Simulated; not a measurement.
# CeZn, PBE +U with spin-orbit coupling: a self-consistent calculation at fixed positions

Program: an electronic-structure code (development build), plane waves with its own PAW datasets. The cell is a known structure type with other elements put in, then strained and with its atoms displaced. It was generated, and needn't be a real material.

## Input

Lengths are in Å, energies in eV and positions fractional. Keys for the starting density, mixing and convergence are left out.

```yaml
crystal:
  lattice:
    - [3.518269, 0.008291, -0.051726]
    - [0.008291, 3.498247, -0.048903]
    - [-0.051726, -0.048903, 3.673557]
  atoms:
    - { symbol: Ce, position: [0.013812, 0.885235, 0.91614] }
    - { symbol: Zn, position: [0.524846, 0.53073, 0.546838] }
kpoints:
  mp_grid: { grid: [5, 5, 5], shift: [0.0, 0.5, 0.5] }
magnetization:
  noncollinear: true
  spin_orbit: true
scf:
  occupations: { method: fermi_dirac, width: 0.0743 }
hamiltonian:
  pseudopotentials: { kind: paw_fr }
  xc: pbe
  hubbard:
    projectors: all-electron-ortho-atomic
    sites: [{ species: Zn, l: d, u_eff: 3.71 }]
basis:
  ecutwfc: 420
```

## Result

- Free energy: -9899.6903 eV per cell, -4949.8452 eV per atom (its zero depends on the PAW datasets)
- Energy extrapolated to zero smearing: -9899.6519 eV per cell
- Valence electrons: 24
- k-points at the start of the run: 63
- Spin: spinor wavefunctions, with every site's spin moment under 0.01 μB

Electrons near each atom are the smooth valence density's integral over a sphere (radii in Å: Ce 1.40, Zn 1.40). The spheres may overlap, only waves up to 11 Å⁻¹ are summed, and the values aren't ionic charges.

| Atom | Electrons |
|---|---|
| Ce 1 | 9.55 |
| Zn 2 | 11.57 |

Eigenvalues of the Hubbard occupation matrices (spin and orbital together):

- Zn 2 3d: 0.99 0.99 0.99 0.99 0.99 0.99 0.99 0.99 0.99 0.99

Long-wave Fourier components of the smooth valence density, as its integral over the cell times exp(-iG·r), in electrons:

| h k l | d, Å | Re | Im |
|---|---|---|---|
| 0 0 1 | 3.671 | -3.70 | 5.87 |
| 1 0 0 | 3.517 | -3.32 | 0.94 |
| 0 1 0 | 3.497 | -4.72 | 5.61 |
| 1 0 -1 | 2.577 | 10.3 | -0.84 |
| 0 1 -1 | 2.567 | 10.9 | 1.42 |
| 1 0 1 | 2.504 | 9.57 | -1.96 |
| 0 1 1 | 2.499 | 7.56 | -0.60 |
| 1 1 0 | 2.485 | 9.48 | -0.77 |
| 1 -1 0 | 2.475 | 9.53 | -1.90 |
| 1 1 -1 | 2.097 | -4.66 | 0.57 |
| 1 -1 -1 | 2.053 | -5.62 | -3.84 |
| 1 -1 1 | 2.051 | -4.56 | 1.16 |
| 1 1 1 | 2.021 | -4.36 | 5.35 |
| 0 0 2 | 1.836 | 5.28 | -2.41 |

This state isn't known to be the ground state. An open f shell has many self-consistent states, and a run often ends in a higher one.
